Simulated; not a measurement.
# O7Sr4Pr2, PBE: a self-consistent calculation at fixed positions

Program: an electronic-structure code (development build), plane waves with its own PAW datasets. The cell is a crystal's, with a point defect. It was generated, and needn't be a real material.

## Input

Lengths are in Å, energies in eV and positions fractional. Keys for the starting density, mixing and convergence are left out.

```yaml
crystal:
  lattice:
    - [6.292203, -0.039016, 0.047319]
    - [-0.065501, 10.221381, -0.211143]
    - [0.027737, -0.073722, 3.621656]
  atoms:
    - { symbol: O, position: [0.351706, 0.307891, 0.016538] }
    - { symbol: O, position: [0.652351, 0.69579, 0.999632] }
    - { symbol: O, position: [0.85736, 0.194014, 0.983967] }
    - { symbol: Sr, position: [0.077193, 0.325569, 0.51235] }
    - { symbol: Sr, position: [0.926176, 0.68877, 0.501037] }
    - { symbol: Sr, position: [0.567572, 0.173451, 0.507742] }
    - { symbol: Sr, position: [0.438839, 0.811603, 0.493753] }
    - { symbol: Pr, position: [0.994767, 0.001413, 0.002765] }
    - { symbol: Pr, position: [0.487779, 0.500408, 0.983442] }
    - { symbol: O, position: [0.227396, 0.047881, 0.510137] }
    - { symbol: O, position: [0.77115, 0.951858, 0.501646] }
    - { symbol: O, position: [0.724215, 0.455809, 0.494519] }
    - { symbol: O, position: [0.271883, 0.548251, 0.515219] }
kpoints:
  mp_grid: { grid: [3, 2, 5], shift: [0.5, 0.0, 0.0] }
magnetization:
  spin_polarized: false
scf:
  occupations: { method: fermi_dirac }
  lower_state_search: "off"
hamiltonian:
  pseudopotentials: { kind: paw }
  xc: pbe
basis:
  ecutwfc: 420
```

## Result

- Free energy: -32036.5110 eV per cell, -2464.3470 eV per atom (its zero depends on the PAW datasets)
- Energy extrapolated to zero smearing: -32036.1659 eV per cell
- Valence electrons: 108
- k-points at the start of the run: 16
- Spin: not polarised

Electrons near each atom are the smooth valence density's integral over a sphere (radii in Å: O 0.95, Sr 1.40, Pr 1.40). The spheres may overlap, only waves up to 11 Å⁻¹ are summed, and the values aren't ionic charges.

| Atom | Electrons |
|---|---|
| O 1 | 5.67 |
| O 2 | 5.66 |
| O 3 | 5.65 |
| Sr 4 | 8.11 |
| Sr 5 | 8.11 |
| Sr 6 | 8.10 |
| Sr 7 | 8.10 |
| Pr 8 | 10.59 |
| Pr 9 | 10.66 |
| O 10 | 5.61 |
| O 11 | 5.64 |
| O 12 | 5.59 |
| O 13 | 5.64 |

Long-wave Fourier components of the smooth valence density, as its integral over the cell times exp(-iG·r), in electrons:

| h k l | d, Å | Re | Im |
|---|---|---|---|
| 0 1 0 | 10.214 | -2.04 | -4.77 |
| 1 0 0 | 6.291 | -3.70 | 4.26 |
| 1 -1 0 | 5.386 | 20.0 | 6.66 |
| 1 1 0 | 5.328 | 9.16 | -0.09 |
| 0 2 0 | 5.107 | 5.51 | -3.84 |
| 1 -2 0 | 3.989 | -2.31 | -2.40 |
| 1 2 0 | 3.942 | 6.68 | -4.74 |
| 0 0 1 | 3.619 | -13.7 | 1.83 |
| 0 1 -1 | 3.456 | -2.31 | -4.49 |
| 0 3 0 | 3.405 | 3.96 | -0.57 |
| 0 1 1 | 3.368 | -1.03 | -5.52 |
| 1 0 1 | 3.157 | -1.93 | 3.51 |
| 2 0 0 | 3.146 | 2.14 | 5.17 |
| 1 0 -1 | 3.117 | -2.19 | 3.08 |

This state isn't known to be the ground state.
